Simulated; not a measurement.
# Pt2F8Sb4Ti2, a composed functional: a self-consistent calculation at fixed positions

Program: an electronic-structure code (development build), plane waves with its own PAW datasets. The cell is a stack of two films. It was generated, and needn't be a real material.

## Input

Lengths are in Å, energies in eV and positions fractional. Keys for the starting density, mixing and convergence are left out.

```yaml
crystal:
  lattice:
    - [5.504704, 0.007672, -0.016045]
    - [-0.944578, 8.792394, 0.029809]
    - [-0.017557, 0.018535, 5.959188]
  atoms:
    - { symbol: Pt, position: [0.952818, 0.990268, 0.347795] }
    - { symbol: Pt, position: [0.756546, 0.360294, 0.216625] }
    - { symbol: F, position: [0.445704, 0.343397, 0.067388] }
    - { symbol: F, position: [0.730718, 0.138747, 0.192332] }
    - { symbol: F, position: [0.566314, 0.864631, 0.370702] }
    - { symbol: F, position: [0.942053, 0.876318, 0.030391] }
    - { symbol: F, position: [0.770806, 0.559448, 0.274805] }
    - { symbol: F, position: [0.05326, 0.394659, 0.412122] }
    - { symbol: F, position: [0.277295, 0.624433, 0.166326] }
    - { symbol: F, position: [0.177289, 0.101483, 0.277888] }
    - { symbol: Sb, position: [0.932129, 0.171932, 0.715803] }
    - { symbol: Sb, position: [0.403278, 0.896998, 0.692667] }
    - { symbol: Sb, position: [0.249195, 0.518652, 0.725847] }
    - { symbol: Sb, position: [0.832587, 0.751886, 0.756004] }
    - { symbol: Ti, position: [0.415857, 0.206879, 0.839067] }
    - { symbol: Ti, position: [0.753006, 0.431843, 0.624161] }
kpoints:
  mp_grid: { grid: [4, 2, 3], shift: [0.5, 0.5, 0.5] }
magnetization:
  spin_polarized: false
scf:
  occupations: { method: fermi_dirac }
  lower_state_search: "off"
hamiltonian:
  pseudopotentials: { kind: paw }
  xc: { exchange: r2scan, correlation: pbesol }
basis:
  ecutwfc: 500
```

## Result

- Free energy: -62628.4799 eV per cell, -3914.2800 eV per atom (its zero depends on the PAW datasets)
- Energy extrapolated to zero smearing: -62628.3777 eV per cell
- Valence electrons: 176
- k-points at the start of the run: 12
- Spin: not polarised

Electrons near each atom are the smooth valence density's integral over a sphere (radii in Å: Pt 1.40, F 0.96, Sb 1.40, Ti 1.40). The spheres may overlap, only waves up to 11 Å⁻¹ are summed, and the values aren't ionic charges.

| Atom | Electrons |
|---|---|
| Pt 1 | 18.25 |
| Pt 2 | 17.71 |
| F 3 | 6.85 |
| F 4 | 6.80 |
| F 5 | 6.69 |
| F 6 | 6.76 |
| F 7 | 6.84 |
| F 8 | 6.78 |
| F 9 | 6.61 |
| F 10 | 7.23 |
| Sb 11 | 13.21 |
| Sb 12 | 12.98 |
| Sb 13 | 12.91 |
| Sb 14 | 13.01 |
| Ti 15 | 11.08 |
| Ti 16 | 10.92 |

Long-wave Fourier components of the smooth valence density, as its integral over the cell times exp(-iG·r), in electrons:

| h k l | d, Å | Re | Im |
|---|---|---|---|
| 0 1 0 | 8.794 | 1.73 | -17.4 |
| 0 0 1 | 5.959 | -10.5 | 0.39 |
| 1 0 0 | 5.474 | 16.0 | 22.0 |
| 0 1 1 | 4.947 | -14.6 | -7.08 |
| 0 1 -1 | 4.919 | 6.97 | -1.66 |
| 1 -1 0 | 4.884 | 2.32 | 0.00 |
| 1 1 0 | 4.442 | 15.7 | -3.45 |
| 0 2 0 | 4.397 | 9.59 | 17.9 |
| 1 0 -1 | 4.042 | -29.7 | 4.30 |
| 1 0 1 | 4.021 | 5.30 | -15.4 |
| 1 -1 -1 | 3.792 | 12.1 | -13.8 |
| 1 -1 1 | 3.763 | 2.72 | -15.9 |
| 1 -2 0 | 3.619 | 27.9 | 0.20 |
| 1 1 -1 | 3.563 | 12.2 | 48.0 |

This state isn't known to be the ground state.
